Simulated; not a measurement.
# Ba2OsSe6W, r2SCAN: a self-consistent calculation at fixed positions

Program: an electronic-structure code (development build), plane waves with its own PAW datasets. The cell is a known structure type with other elements put in, then strained and with its atoms displaced. It was generated, and needn't be a real material.

## Input

Lengths are in Å, energies in eV and positions fractional. Keys for the starting density, mixing and convergence are left out.

```yaml
crystal:
  lattice:
    - [0.15418, 4.739969, 4.974297]
    - [5.11403, -0.058007, 5.186485]
    - [4.762195, 4.600321, 0.293828]
  atoms:
    - { symbol: Ba, position: [0.230768, 0.206495, 0.274566] }
    - { symbol: Ba, position: [0.782907, 0.683733, 0.791841] }
    - { symbol: Os, position: [0.929954, 0.041358, 0.027913] }
    - { symbol: Se, position: [0.720227, 0.270832, 0.25338] }
    - { symbol: Se, position: [0.282216, 0.782074, 0.233747] }
    - { symbol: Se, position: [0.244541, 0.746111, 0.7216] }
    - { symbol: Se, position: [0.752102, 0.289175, 0.699226] }
    - { symbol: Se, position: [0.307745, 0.231696, 0.727521] }
    - { symbol: Se, position: [0.746334, 0.787574, 0.196547] }
    - { symbol: W, position: [0.499431, 0.469287, 0.502703] }
kpoints:
  mp_grid: { grid: [4, 3, 4], shift: [0.5, 0.5, 0.0] }
magnetization:
  spin_polarized: false
scf:
  occupations: { method: fermi_dirac }
  lower_state_search: "off"
hamiltonian:
  pseudopotentials: { kind: paw }
  xc: r2scan
basis:
  ecutwfc: 500
```

## Result

- Free energy: -66595.2686 eV per cell, -6659.5269 eV per atom (its zero depends on the PAW datasets)
- Energy extrapolated to zero smearing: -66595.1737 eV per cell
- Valence electrons: 146
- k-points at the start of the run: 24
- Spin: not polarised

Electrons near each atom are the smooth valence density's integral over a sphere (radii in Å: Ba 1.40, Os 1.40, Se 1.40, W 1.40). The spheres may overlap, only waves up to 11 Å⁻¹ are summed, and the values aren't ionic charges.

| Atom | Electrons |
|---|---|
| Ba 1 | 7.43 |
| Ba 2 | 7.43 |
| Os 3 | 15.09 |
| Se 4 | 15.86 |
| Se 5 | 15.37 |
| Se 6 | 15.25 |
| Se 7 | 15.72 |
| Se 8 | 15.58 |
| Se 9 | 15.43 |
| W 10 | 13.52 |

Long-wave Fourier components of the smooth valence density, as its integral over the cell times exp(-iG·r), in electrons:

| h k l | d, Å | Re | Im |
|---|---|---|---|
| 0 1 0 | 5.803 | 2.98 | -5.90 |
| 1 1 1 | 5.707 | -11.1 | -1.89 |
| 1 0 0 | 5.490 | -7.11 | 6.39 |
| 0 0 1 | 5.275 | -0.51 | -2.43 |
| 1 1 0 | 4.913 | 37.5 | -0.48 |
| 0 1 1 | 4.838 | 36.6 | -1.43 |
| 1 0 1 | 4.696 | 36.9 | 10.3 |
| 1 2 1 | 3.641 | 1.34 | -4.33 |
| 1 -1 0 | 3.444 | -0.81 | -7.06 |
| 2 1 1 | 3.429 | 4.02 | 21.0 |
| 0 1 -1 | 3.361 | 5.60 | 18.7 |
| 1 1 2 | 3.300 | 3.20 | -2.65 |
| 1 0 -1 | 3.281 | 1.84 | 8.48 |
| 2 2 1 | 3.038 | -0.68 | 0.85 |

This state isn't known to be the ground state.
